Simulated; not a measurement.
# O6F2Be4B2, r2SCAN: a self-consistent calculation at fixed positions

Program: an electronic-structure code (development build), plane waves with its own PAW datasets. The cell is strained, with displaced atoms. It was generated, and needn't be a real material.

## Input

Lengths are in Å, energies in eV and positions fractional. Keys for the starting density, mixing and convergence are left out.

```yaml
crystal:
  lattice:
    - [3.941085, 2.254467, -0.019573]
    - [3.938206, -2.24948, 0.004499]
    - [2.635168, 0.046751, -8.546664]
  atoms:
    - { symbol: O, position: [0.061348, 0.936081, 0.251961] }
    - { symbol: O, position: [0.936498, 0.059503, 0.74995] }
    - { symbol: F, position: [0.504875, 0.002948, 0.000201] }
    - { symbol: F, position: [0.994754, 0.499721, 0.499309] }
    - { symbol: Be, position: [0.434567, 0.941011, 0.184936] }
    - { symbol: Be, position: [0.061781, 0.568264, 0.316828] }
    - { symbol: Be, position: [0.57353, 0.063827, 0.819302] }
    - { symbol: Be, position: [0.931364, 0.44209, 0.683393] }
    - { symbol: B, position: [0.750321, 0.244409, 0.252006] }
    - { symbol: B, position: [0.244784, 0.755195, 0.752966] }
    - { symbol: O, position: [0.561637, 0.752797, 0.746121] }
    - { symbol: O, position: [0.246464, 0.43786, 0.749347] }
    - { symbol: O, position: [0.4447, 0.249297, 0.2426] }
    - { symbol: O, position: [0.749155, 0.550255, 0.250801] }
kpoints:
  mp_grid: { grid: [5, 5, 2], shift: [0.5, 0.0, 0.5] }
magnetization:
  spin_polarized: false
scf:
  occupations: { method: fermi_dirac }
  lower_state_search: "off"
hamiltonian:
  pseudopotentials: { kind: paw }
  xc: r2scan
basis:
  ecutwfc: 500
```

## Result

- Free energy: -5737.6331 eV per cell, -409.8309 eV per atom (its zero depends on the PAW datasets)
- Energy extrapolated to zero smearing: -5737.6331 eV per cell
- Valence electrons: 64
- k-points at the start of the run: 25
- Spin: not polarised

Electrons near each atom are the smooth valence density's integral over a sphere (radii in Å: O 0.95, F 0.96, Be 1.31, B 1.15). The spheres may overlap, only waves up to 11 Å⁻¹ are summed, and the values aren't ionic charges.

| Atom | Electrons |
|---|---|
| O 1 | 6.01 |
| O 2 | 6.02 |
| F 3 | 6.85 |
| F 4 | 6.85 |
| Be 5 | 4.37 |
| Be 6 | 4.30 |
| Be 7 | 4.47 |
| Be 8 | 4.43 |
| B 9 | 5.09 |
| B 10 | 4.83 |
| O 11 | 5.97 |
| O 12 | 5.94 |
| O 13 | 5.99 |
| O 14 | 5.98 |

Long-wave Fourier components of the smooth valence density, as the integral over the cell of the density times exp(-iG·r), in electrons:

| h k l | d, Å | Re | Im |
|---|---|---|---|
| 0 0 1 | 8.541 | 0.02 | -0.04 |
| 0 0 2 | 4.271 | -25.2 | -0.45 |
| 1 1 1 | 3.896 | -0.15 | 0.19 |
| 0 1 0 | 3.868 | 0.07 | -0.34 |
| 1 0 0 | 3.861 | 0.05 | 0.72 |
| 1 1 0 | 3.763 | -8.32 | 0.31 |
| 1 0 1 | 3.753 | -8.84 | 0.06 |
| 0 1 1 | 3.730 | 8.41 | -0.25 |
| 1 1 2 | 3.360 | -16.7 | 0.34 |
| 0 1 -1 | 3.348 | 16.8 | -0.69 |
| 1 0 -1 | 3.323 | -16.7 | -0.34 |
| 1 0 2 | 3.126 | -0.18 | 0.89 |
| 1 1 -1 | 3.119 | 0.01 | 1.44 |
| 0 1 2 | 3.096 | -0.36 | 0.12 |

This state isn't known to be the ground state.
